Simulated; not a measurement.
# Nd2Cu2Ga6Na2Al2H8, LDA: a self-consistent calculation at fixed positions

Program: an electronic-structure code (development build), plane waves with its own PAW datasets. The cell is a stack of two films. It was generated, and needn't be a real material.

## Input

Lengths are in Å, energies in eV and positions fractional. Keys for the starting density, mixing and convergence are left out.

```yaml
crystal:
  lattice:
    - [4.585179, 0.102716, -0.049899]
    - [2.42248, 5.852821, -0.099841]
    - [-0.136337, -0.161813, 12.079924]
  atoms:
    - { symbol: Nd, position: [0.573591, 0.46635, 0.052051] }
    - { symbol: Nd, position: [0.440098, 0.716173, 0.329395] }
    - { symbol: Cu, position: [0.883319, 0.815746, 0.125201] }
    - { symbol: Cu, position: [0.753426, 0.065376, 0.42572] }
    - { symbol: Ga, position: [0.718993, 0.167656, 0.254487] }
    - { symbol: Ga, position: [0.543046, 0.450469, 0.546303] }
    - { symbol: Ga, position: [0.282183, 0.024543, 0.107815] }
    - { symbol: Ga, position: [0.1375, 0.313147, 0.389817] }
    - { symbol: Ga, position: [0.102185, 0.368454, 0.206611] }
    - { symbol: Ga, position: [0.952025, 0.68435, 0.506461] }
    - { symbol: Na, position: [0.569369, 0.368046, 0.774888] }
    - { symbol: Na, position: [0.278064, 0.972156, 0.689605] }
    - { symbol: Al, position: [0.164496, 0.161775, 0.957692] }
    - { symbol: Al, position: [0.902705, 0.783244, 0.892093] }
    - { symbol: H, position: [0.037342, 0.137892, 0.864525] }
    - { symbol: H, position: [0.726169, 0.584267, 0.914709] }
    - { symbol: H, position: [0.27711, 0.321486, 0.648238] }
    - { symbol: H, position: [0.100393, 0.698315, 0.785695] }
    - { symbol: H, position: [0.836207, 0.151244, 0.615364] }
    - { symbol: H, position: [0.274369, 0.38445, 0.958435] }
    - { symbol: H, position: [0.610252, 0.988303, 0.837962] }
    - { symbol: H, position: [0.72689, 0.629186, 0.692944] }
kpoints:
  mp_grid: { grid: [4, 3, 2], shift: [0.0, 0.0, 0.0] }
magnetization:
  spin_polarized: false
scf:
  occupations: { method: fermi_dirac }
  lower_state_search: "off"
hamiltonian:
  pseudopotentials: { kind: paw }
  xc: lda
basis:
  ecutwfc: 420
```

## Result

- Free energy: -53718.7805 eV per cell, -2441.7628 eV per atom (its zero depends on the PAW datasets)
- Energy extrapolated to zero smearing: -53718.1093 eV per cell
- Valence electrons: 176
- k-points at the start of the run: 14
- Spin: not polarised

Electrons near each atom are the smooth valence density's integral over a sphere (radii in Å: Nd 1.40, Cu 1.40, Ga 1.40, Na 1.40, Al 1.40, H 0.66). The spheres may overlap, only waves up to 11 Å⁻¹ are summed, and the values aren't ionic charges.

| Atom | Electrons |
|---|---|
| Nd 1 | 11.72 |
| Nd 2 | 11.50 |
| Cu 3 | 18.46 |
| Cu 4 | 18.66 |
| Ga 5 | 12.31 |
| Ga 6 | 11.94 |
| Ga 7 | 12.53 |
| Ga 8 | 12.17 |
| Ga 9 | 12.45 |
| Ga 10 | 12.01 |
| Na 11 | 8.36 |
| Na 12 | 8.27 |
| Al 13 | 3.09 |
| Al 14 | 2.33 |
| H 15 | 0.81 |
| H 16 | 0.68 |
| H 17 | 0.56 |
| H 18 | 0.68 |
| H 19 | 0.56 |
| H 20 | 0.73 |
| H 21 | 0.69 |
| H 22 | 0.53 |

Long-wave Fourier components of the smooth valence density, as its integral over the cell times exp(-iG·r), in electrons:

| h k l | d, Å | Re | Im |
|---|---|---|---|
| 0 0 1 | 12.075 | -14.5 | -49.3 |
| 0 0 2 | 6.037 | 5.22 | -12.9 |
| 0 1 0 | 5.796 | 2.31 | -11.6 |
| 0 1 -1 | 5.278 | 8.53 | 17.2 |
| 0 1 1 | 5.174 | -1.01 | -3.37 |
| 1 1 0 | 4.326 | 7.73 | 16.6 |
| 0 1 -2 | 4.235 | -23.8 | 13.2 |
| 1 0 0 | 4.197 | 1.45 | 15.7 |
| 0 1 2 | 4.129 | 8.61 | 12.1 |
| 1 1 -1 | 4.112 | -16.0 | -24.6 |
| 1 1 1 | 4.035 | 4.35 | 0.05 |
| 0 0 3 | 4.025 | -19.7 | -32.0 |
| 1 0 -1 | 3.977 | -7.63 | 8.11 |
| 1 0 1 | 3.952 | 8.72 | -25.6 |

This state isn't known to be the ground state.
